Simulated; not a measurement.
# In2Na2, r2SCAN: a self-consistent calculation at fixed positions

Program: an electronic-structure code (development build), plane waves with its own PAW datasets. The cell is strained, with displaced atoms. It was generated, and needn't be a real material.

## Input

Lengths are in Å, energies in eV and positions fractional. Keys for the starting density, mixing and convergence are left out.

```yaml
crystal:
  lattice:
    - [-0.004714, 3.69946, 3.728549]
    - [3.684144, 0.008174, 3.715661]
    - [3.699328, 3.701757, -0.00701]
  atoms:
    - { symbol: In, position: [0.005918, 0.965417, 0.969015] }
    - { symbol: In, position: [0.311851, 0.197411, 0.278279] }
    - { symbol: Na, position: [0.512031, 0.5015, 0.524574] }
    - { symbol: Na, position: [0.763261, 0.740255, 0.795345] }
kpoints:
  mp_grid: { grid: [4, 4, 4], shift: [0.0, 0.0, 0.0] }
magnetization:
  spin_polarized: false
scf:
  occupations: { method: tetrahedron }
  lower_state_search: "off"
hamiltonian:
  pseudopotentials: { kind: paw }
  xc: r2scan
basis:
  ecutwfc: 500
```

## Result

- Free energy: -14201.3051 eV per cell, -3550.3263 eV per atom (its zero depends on the PAW datasets)
- Valence electrons: 44
- k-points at the start of the run: 36
- Spin: not polarised

Electrons near each atom are the smooth valence density's integral over a sphere (radii in Å: In 1.40, Na 1.40). The spheres may overlap, only waves up to 11 Å⁻¹ are summed, and the values aren't ionic charges.

| Atom | Electrons |
|---|---|
| In 1 | 11.46 |
| In 2 | 11.44 |
| Na 3 | 8.28 |
| Na 4 | 8.30 |

Long-wave Fourier components of the smooth valence density, as the integral over the cell of the density times exp(-iG·r), in electrons:

| h k l | d, Å | Re | Im |
|---|---|---|---|
| 0 0 1 | 4.288 | 2.60 | 0.58 |
| 1 0 0 | 4.284 | -0.77 | -1.42 |
| 1 1 1 | 4.277 | 1.78 | 7.68 |
| 0 1 0 | 4.265 | 4.77 | 0.42 |
| 1 1 0 | 3.726 | -0.15 | 1.67 |
| 1 0 1 | 3.696 | 1.58 | 7.14 |
| 0 1 1 | 3.694 | -0.56 | 2.63 |
| 1 0 -1 | 2.630 | 25.2 | -1.13 |
| 2 1 1 | 2.626 | 23.3 | -5.97 |
| 0 1 -1 | 2.622 | 24.4 | 6.39 |
| 1 1 2 | 2.617 | 22.5 | -4.96 |
| 1 2 1 | 2.616 | 24.1 | 1.25 |
| 1 -1 0 | 2.609 | 23.7 | -7.27 |
| 2 1 0 | 2.247 | 1.49 | 0.93 |

This state isn't known to be the ground state.
